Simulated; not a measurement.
# Cu2S4SnTi, PBE +U: a self-consistent calculation at fixed positions

Program: an electronic-structure code (development build), plane waves with its own PAW datasets. The cell is a known structure type with other elements put in, at an estimated volume. It was generated, and needn't be a real material.

## Input

Lengths are in Å, energies in eV and positions fractional. Keys for the starting density, mixing and convergence are left out.

```yaml
crystal:
  lattice:
    - [5.482097, 0.0, 0.0]
    - [0.0, 5.482097, 0.0]
    - [0.0, 0.0, 5.482097]
  atoms:
    - { symbol: Cu, position: [0.0, 0.5, 0.5003], spin: 1, spin_axis: [-0.17571, 0.37401, -0.91063] }
    - { symbol: Cu, position: [0.5, 0.0, 0.4997], spin: 1, spin_axis: [-0.24272, -0.21262, 0.94651] }
    - { symbol: S, position: [0.2552, 0.2551, 0.2554] }
    - { symbol: S, position: [0.2551, 0.7448, 0.7446] }
    - { symbol: S, position: [0.7448, 0.7449, 0.2554] }
    - { symbol: S, position: [0.7449, 0.2552, 0.7446] }
    - { symbol: Sn, position: [0.0, 0.0, 0.0] }
    - { symbol: Ti, position: [0.5, 0.5, 0.0], spin: 1, spin_axis: [-0.62401, 0.75479, -0.20225] }
kpoints:
  mp_grid: { grid: [4, 4, 4], shift: [0.5, 0.5, 0.5] }
magnetization:
  noncollinear: true
  spin_orbit: false
scf:
  occupations: { method: fermi_dirac, width: 0.0319 }
hamiltonian:
  pseudopotentials: { kind: paw }
  xc: pbe
  hubbard:
    projectors: all-electron-ortho-atomic
    sites:
      - { species: Cu, l: d, u: 7.17, j: 0.97 }
      - { species: Ti, l: d, u: 4.22, j: 1.0 }
basis:
  ecutwfc: 420
```

## Result

- Free energy: -25383.6087 eV per cell, -3172.9511 eV per atom (its zero depends on the PAW datasets)
- Energy extrapolated to zero smearing: -25383.6087 eV per cell
- Valence electrons: 88
- k-points at the start of the run: 64
- Spin: spinor wavefunctions
- Total spin moment of the cell: about (-1.2, 1.5, -0.4) μB

Electrons near each atom are the smooth valence density's integral over a sphere (radii in Å: Cu 1.40, S 1.32, Sn 1.40, Ti 1.40). The spheres may overlap, only waves up to 11 Å⁻¹ are summed, and the values aren't ionic charges. The spin moments are the program's own, under a smooth weight round each atom that overlaps its neighbours', so an atom can show some of a neighbour's spin and they needn't add up to the total.

| Atom | Electrons | Spin moment (x, y, z), μB |
|---|---|---|
| Cu 1 | 18.67 | -0.01, 0.01, 0.00 |
| Cu 2 | 18.67 | -0.01, 0.01, 0.00 |
| S 3 | 5.50 | -0.02, 0.03, -0.01 |
| S 4 | 5.50 | -0.02, 0.03, -0.01 |
| S 5 | 5.50 | -0.02, 0.03, -0.01 |
| S 6 | 5.50 | -0.02, 0.03, -0.01 |
| Sn 7 | 12.37 | -0.02, 0.03, -0.01 |
| Ti 8 | 11.11 | -0.83, 1.01, -0.27 |

Eigenvalues of the Hubbard occupation matrices (spin and orbital together):

- Cu 1 3d: 0.98 0.98 0.99 0.99 0.99 0.99 0.99 0.99 0.99 0.99
- Cu 2 3d: 0.98 0.98 0.99 0.99 0.99 0.99 0.99 0.99 0.99 0.99
- Ti 8 3d: 0.03 0.04 0.13 0.13 0.13 0.13 0.13 0.14 0.90 0.97

Long-wave Fourier components of the smooth valence density, as its integral over the cell times exp(-iG·r), in electrons:

| h k l | d, Å | Re | Im |
|---|---|---|---|
| 0 0 1 | 5.482 | -14.0 | 0.00 |
| 0 1 0 | 5.482 | 0.82 | 0.00 |
| 1 0 0 | 5.482 | 0.82 | 0.00 |
| 0 1 1 | 3.876 | 0.97 | -0.07 |
| 0 1 -1 | 3.876 | 0.97 | 0.07 |
| 1 0 1 | 3.876 | 0.97 | 0.07 |
| 1 0 -1 | 3.876 | 0.97 | -0.07 |
| 1 1 0 | 3.876 | -13.9 | 0.00 |
| 1 -1 0 | 3.876 | -13.9 | 0.00 |
| 1 1 1 | 3.165 | 46.0 | 11.6 |
| 1 1 -1 | 3.165 | 46.0 | -11.6 |
| 1 -1 1 | 3.165 | 46.0 | -11.6 |
| 1 -1 -1 | 3.165 | 46.0 | 11.6 |
| 0 0 2 | 2.741 | 33.6 | 0.00 |

This state isn't known to be the ground state.
